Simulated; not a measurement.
# Be4Sr2Pt4, r2SCAN: a self-consistent calculation at fixed positions

Program: an electronic-structure code (development build), plane waves with its own PAW datasets. The cell is a known structure type with other elements put in, at an estimated volume. It was generated, and needn't be a real material.

## Input

Lengths are in Å, energies in eV and positions fractional. Keys for the starting density, mixing and convergence are left out.

```yaml
crystal:
  lattice:
    - [-3.03011, 3.03011, 4.070419]
    - [3.03011, -3.03011, 4.070419]
    - [3.03011, 3.03011, -4.070419]
  atoms:
    - { symbol: Be, position: [0.872, 0.372, 0.244] }
    - { symbol: Be, position: [0.372, 0.128, 0.5] }
    - { symbol: Be, position: [0.128, 0.628, 0.756] }
    - { symbol: Be, position: [0.628, 0.872, 0.5] }
    - { symbol: Sr, position: [0.25, 0.25, 0.0] }
    - { symbol: Sr, position: [0.75, 0.75, 0.0] }
    - { symbol: Pt, position: [0.333, 0.833, 0.166] }
    - { symbol: Pt, position: [0.833, 0.667, 0.5] }
    - { symbol: Pt, position: [0.667, 0.167, 0.834] }
    - { symbol: Pt, position: [0.167, 0.333, 0.5] }
kpoints:
  mp_grid: { grid: [4, 4, 4], shift: [0.5, 0.5, 0.5] }
magnetization:
  spin_polarized: false
scf:
  occupations: { method: fermi_dirac, width: 0.0174 }
  lower_state_search: "off"
hamiltonian:
  pseudopotentials: { kind: paw }
  xc: r2scan
basis:
  ecutwfc: 500
```

## Result

- Free energy: -57618.7824 eV per cell, -5761.8782 eV per atom (its zero depends on the PAW datasets)
- Energy extrapolated to zero smearing: -57618.7775 eV per cell
- Valence electrons: 100
- k-points at the start of the run: 11
- Spin: not polarised

Electrons near each atom are the smooth valence density's integral over a sphere (radii in Å: Be 1.31, Sr 1.40, Pt 1.40). The spheres may overlap, only waves up to 11 Å⁻¹ are summed, and the values aren't ionic charges.

| Atom | Electrons |
|---|---|
| Be 1 | 6.27 |
| Be 2 | 6.27 |
| Be 3 | 6.27 |
| Be 4 | 6.27 |
| Sr 5 | 8.21 |
| Sr 6 | 8.21 |
| Pt 7 | 17.88 |
| Pt 8 | 17.88 |
| Pt 9 | 17.88 |
| Pt 10 | 17.88 |

Long-wave Fourier components of the smooth valence density, as its integral over the cell times exp(-iG·r), in electrons:

| h k l | d, Å | Re | Im |
|---|---|---|---|
| 0 0 1 | 4.285 | -3.12 | 0.00 |
| 1 -1 0 | 4.285 | -3.12 | 0.00 |
| 1 1 -1 | 4.070 | 46.3 | 0.00 |
| 1 -1 1 | 3.030 | -12.9 | 0.00 |
| 1 -1 -1 | 3.030 | -12.9 | 0.00 |
| 0 2 -1 | 2.951 | -20.9 | 0.00 |
| 1 1 0 | 2.951 | -20.9 | 0.00 |
| 1 1 -2 | 2.951 | -20.9 | 0.00 |
| 2 0 -1 | 2.951 | -20.9 | 0.00 |
| 0 1 1 | 2.571 | 26.6 | 0.00 |
| 0 1 -2 | 2.571 | -26.6 | 0.00 |
| 1 0 1 | 2.571 | -26.6 | 0.00 |
| 1 0 -2 | 2.571 | 26.6 | 0.00 |
| 1 -2 0 | 2.571 | -26.6 | 0.00 |

This state isn't known to be the ground state.
